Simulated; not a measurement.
# Ag4Y2In2, r2SCAN: a self-consistent calculation at fixed positions

Program: an electronic-structure code (development build), plane waves with its own PAW datasets. The cell is strained, with displaced atoms. It was generated, and needn't be a real material.

## Input

Lengths are in Å, energies in eV and positions fractional. Keys for the starting density, mixing and convergence are left out.

```yaml
crystal:
  lattice:
    - [-3.34629, 6.674449, 3.552227]
    - [3.261555, 0.017525, 3.432441]
    - [3.228899, 3.253438, 0.050181]
  atoms:
    - { symbol: Ag, position: [0.094259, 0.368024, 0.278619] }
    - { symbol: Ag, position: [0.649588, 0.938996, 0.243502] }
    - { symbol: Ag, position: [0.364376, 0.103721, 0.807648] }
    - { symbol: Ag, position: [0.862131, 0.556593, 0.801511] }
    - { symbol: "Y", position: [0.208347, 0.721176, 0.57375] }
    - { symbol: "Y", position: [0.731776, 0.247087, 0.570244] }
    - { symbol: In, position: [0.012297, 0.062519, 0.91876] }
    - { symbol: In, position: [0.507674, 0.521336, 0.938702] }
kpoints:
  mp_grid: { grid: [3, 5, 5], shift: [0.0, 0.5, 0.0] }
magnetization:
  spin_polarized: false
scf:
  occupations: { method: fermi_dirac }
  lower_state_search: "off"
hamiltonian:
  pseudopotentials: { kind: paw }
  xc: r2scan
basis:
  ecutwfc: 500
```

## Result

- Free energy: -49358.2850 eV per cell, -6169.7856 eV per atom (its zero depends on the PAW datasets)
- Energy extrapolated to zero smearing: -49358.2448 eV per cell
- Valence electrons: 124
- k-points at the start of the run: 38
- Spin: not polarised

Electrons near each atom are the smooth valence density's integral over a sphere (radii in Å: Ag 1.40, Y 1.40, In 1.40). The spheres may overlap, only waves up to 11 Å⁻¹ are summed, and the values aren't ionic charges.

| Atom | Electrons |
|---|---|
| Ag 1 | 18.46 |
| Ag 2 | 18.39 |
| Ag 3 | 18.29 |
| Ag 4 | 18.47 |
| Y 5 | 9.08 |
| Y 6 | 9.22 |
| In 7 | 11.91 |
| In 8 | 11.70 |

Long-wave Fourier components of the smooth valence density, as the integral over the cell of the density times exp(-iG·r), in electrons:

| h k l | d, Å | Re | Im |
|---|---|---|---|
| 1 0 0 | 7.838 | 5.44 | 4.51 |
| 0 1 0 | 4.076 | -0.13 | -11.9 |
| 0 1 1 | 3.943 | 1.59 | -6.94 |
| 1 0 1 | 3.922 | -0.59 | -0.77 |
| 2 0 0 | 3.919 | 2.52 | -5.84 |
| 1 1 1 | 3.850 | 11.7 | 2.93 |
| 1 -1 0 | 3.829 | -7.35 | 2.71 |
| 0 0 1 | 3.776 | 12.2 | 12.2 |
| 1 1 0 | 3.436 | -23.3 | -7.39 |
| 2 0 1 | 3.289 | -25.6 | 10.4 |
| 1 -1 -1 | 3.266 | -26.4 | -8.67 |
| 2 1 1 | 3.114 | -5.57 | 11.7 |
| 1 0 -1 | 3.046 | -6.94 | 2.70 |
| 2 -1 0 | 3.032 | -6.27 | 0.93 |

This state isn't known to be the ground state.
